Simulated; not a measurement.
# Cu3Mg, PBE: a self-consistent calculation at fixed positions

Program: an electronic-structure code (development build), plane waves with its own PAW datasets. The cell is a known structure type with other elements put in, then strained and with its atoms displaced. It was generated, and needn't be a real material.

## Input

Lengths are in Å, energies in eV and positions fractional. Keys for the starting density, mixing and convergence are left out.

```yaml
crystal:
  lattice:
    - [3.594893, 0.030675, -0.002907]
    - [0.030675, 3.774929, 0.021636]
    - [-0.002907, 0.021636, 3.726976]
  atoms:
    - { symbol: Cu, position: [0.975921, 0.462383, 0.548206] }
    - { symbol: Cu, position: [0.431229, 0.029679, 0.490532] }
    - { symbol: Cu, position: [0.539954, 0.483665, 0.00084] }
    - { symbol: Mg, position: [0.024736, 0.009327, 0.931534] }
kpoints:
  mp_grid: { grid: [5, 5, 5], shift: [0.5, 0.5, 0.0] }
magnetization:
  spin_polarized: false
scf:
  occupations: { method: fermi_dirac }
  lower_state_search: "off"
hamiltonian:
  pseudopotentials: { kind: paw }
  xc: pbe
basis:
  ecutwfc: 420
```

## Result

- Free energy: -21798.2771 eV per cell, -5449.5693 eV per atom (its zero depends on the PAW datasets)
- Energy extrapolated to zero smearing: -21798.2579 eV per cell
- Valence electrons: 67
- k-points at the start of the run: 63
- Spin: not polarised

Electrons near each atom are the smooth valence density's integral over a sphere (radii in Å: Cu 1.40, Mg 1.40). The spheres may overlap, only waves up to 11 Å⁻¹ are summed, and the values aren't ionic charges.

| Atom | Electrons |
|---|---|
| Cu 1 | 18.86 |
| Cu 2 | 18.80 |
| Cu 3 | 18.76 |
| Mg 4 | 9.68 |

Long-wave Fourier components of the smooth valence density, as its integral over the cell times exp(-iG·r), in electrons:

| h k l | d, Å | Re | Im |
|---|---|---|---|
| 0 1 0 | 3.774 | -7.84 | -8.81 |
| 0 0 1 | 3.727 | -8.01 | 7.01 |
| 1 0 0 | 3.595 | -6.29 | -1.52 |
| 0 1 1 | 2.667 | -7.31 | 1.93 |
| 0 1 -1 | 2.637 | -9.22 | 5.73 |
| 1 1 0 | 2.625 | -5.81 | -11.9 |
| 1 0 -1 | 2.589 | -7.14 | -1.37 |
| 1 0 1 | 2.585 | -8.12 | 13.7 |
| 1 -1 0 | 2.582 | -5.16 | -12.0 |
| 1 1 1 | 2.153 | 41.1 | 4.07 |
| 1 1 -1 | 2.139 | 37.4 | 4.54 |
| 1 -1 -1 | 2.131 | 38.0 | 1.83 |
| 1 -1 1 | 2.113 | 36.8 | 0.71 |
| 0 2 0 | 1.887 | 35.7 | 2.54 |

This state isn't known to be the ground state.
